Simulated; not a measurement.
# SrSiHGa, Hartree-Fock: a self-consistent calculation at fixed positions

Program: an electronic-structure code (development build), plane waves with its own PAW datasets. The cell is a known structure type with other elements put in, at an estimated volume. It was generated, and needn't be a real material.

## Input

Lengths are in Å, energies in eV and positions fractional. Keys for the starting density, mixing and convergence are left out.

```yaml
crystal:
  lattice:
    - [4.289976, 0.0, 0.0]
    - [-2.144988, 3.715232, 0.0]
    - [0.0, 0.0, 4.967793]
  atoms:
    - { symbol: Sr, position: [0.0, 0.0, 0.0] }
    - { symbol: Si, position: [0.3333, 0.6667, 0.4521] }
    - { symbol: H, position: [0.6667, 0.3333, 0.9366] }
    - { symbol: Ga, position: [0.6667, 0.3333, 0.6006] }
kpoints:
  mp_grid: { grid: [3, 3, 2], shift: [0, 0, 0] }
magnetization:
  spin_polarized: false
scf:
  occupations: { method: fermi_dirac, width: 0.095 }
hamiltonian:
  pseudopotentials: { kind: paw }
  xc: hf
basis:
  ecutwfc: 420
```

## Result

The hybrid ran on the mesh above. Its free energy and density were then corrected to a 5×5×4 mesh, by adding the change that a PBE run showed between the two meshes.

- Free energy: -7887.9286 eV per cell, -1971.9821 eV per atom (its zero depends on the PAW datasets)
- Valence electrons: 28
- k-points at the start of the run: 8
- Spin: not polarised

Electrons near each atom are the smooth valence density's integral over a sphere (radii in Å: Sr 1.40, Si 1.40, H 0.66, Ga 1.40). The spheres may overlap, only waves up to 11 Å⁻¹ are summed, and the values aren't ionic charges.

| Atom | Electrons |
|---|---|
| Sr 1 | 7.97 |
| Si 2 | 3.32 |
| H 3 | 0.73 |
| Ga 4 | 12.16 |

Long-wave Fourier components of the smooth valence density, as its integral over the cell times exp(-iG·r), in electrons:

| h k l | d, Å | Re | Im |
|---|---|---|---|
| 0 0 1 | 4.968 | -3.60 | 6.13 |
| 0 1 0 | 3.715 | -0.76 | -7.79 |
| 1 0 0 | 3.715 | -0.76 | 7.79 |
| 1 -1 0 | 3.715 | -0.76 | -7.80 |
| 0 1 1 | 2.975 | 13.5 | 2.24 |
| 0 1 -1 | 2.975 | 3.14 | 7.51 |
| 1 0 1 | 2.975 | 3.14 | -7.51 |
| 1 0 -1 | 2.975 | 13.5 | -2.24 |
| 1 -1 1 | 2.975 | 13.5 | 2.24 |
| 1 -1 -1 | 2.975 | 3.15 | 7.51 |
| 0 0 2 | 2.484 | 6.84 | -7.15 |
| 1 1 0 | 2.145 | 10.7 | 0.00 |
| 1 -2 0 | 2.145 | 10.7 | 0.00 |
| 2 -1 0 | 2.145 | 10.7 | 0.00 |

This state isn't known to be the ground state.
